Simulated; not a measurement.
# OsTm, a composed functional: a self-consistent calculation at fixed positions

Program: an electronic-structure code (development build), plane waves with its own PAW datasets. The cell is a known structure type with other elements put in, then strained and with its atoms displaced. It was generated, and needn't be a real material.

## Input

Lengths are in Å, energies in eV and positions fractional. Keys for the starting density, mixing and convergence are left out.

```yaml
crystal:
  lattice:
    - [3.43343, -0.011079, -0.007118]
    - [-0.011079, 3.445789, -0.00944]
    - [-0.007118, -0.00944, 3.449608]
  atoms:
    - { symbol: Os, position: [0.50334, 0.523873, 0.530362] }
    - { symbol: Tm, position: [0.008282, 0.986892, 0.967331] }
kpoints:
  mp_grid: { grid: [5, 5, 5], shift: [0.5, 0.0, 0.0] }
magnetization:
  spin_polarized: false
scf:
  occupations: { method: fermi_dirac }
  lower_state_search: standard
hamiltonian:
  pseudopotentials: { kind: paw }
  xc: { exchange: r2scan, correlation: pbesol }
basis:
  ecutwfc: 500
```

## Result

- Free energy: -24343.0520 eV per cell, -12171.5260 eV per atom (its zero depends on the PAW datasets)
- Energy extrapolated to zero smearing: -24342.8996 eV per cell
- Valence electrons: 39
- k-points at the start of the run: 63
- Spin: not polarised

Electrons near each atom are the smooth valence density's integral over a sphere (radii in Å: Os 1.40, Tm 1.40). The spheres may overlap, only waves up to 11 Å⁻¹ are summed, and the values aren't ionic charges.

| Atom | Electrons |
|---|---|
| Os 1 | 14.73 |
| Tm 2 | 21.05 |

Long-wave Fourier components of the smooth valence density, as its integral over the cell times exp(-iG·r), in electrons:

| h k l | d, Å | Re | Im |
|---|---|---|---|
| 0 0 1 | 3.450 | 6.41 | 5.48 |
| 0 1 0 | 3.446 | 6.63 | 2.98 |
| 1 0 0 | 3.433 | 6.54 | -0.67 |
| 0 1 -1 | 2.445 | 20.7 | -1.39 |
| 1 -1 0 | 2.440 | 20.6 | -0.92 |
| 1 0 -1 | 2.438 | 20.2 | -2.27 |
| 0 1 1 | 2.431 | 19.7 | 1.50 |
| 1 0 1 | 2.428 | 20.4 | 0.59 |
| 1 1 0 | 2.424 | 20.5 | -0.79 |
| 1 -1 1 | 1.993 | 6.46 | 1.12 |
| 1 -1 -1 | 1.991 | 6.09 | -5.41 |
| 1 1 -1 | 1.990 | 6.31 | -2.10 |
| 1 1 1 | 1.977 | 6.48 | 4.42 |
| 0 0 2 | 1.725 | 12.4 | 2.53 |

This state isn't known to be the ground state.
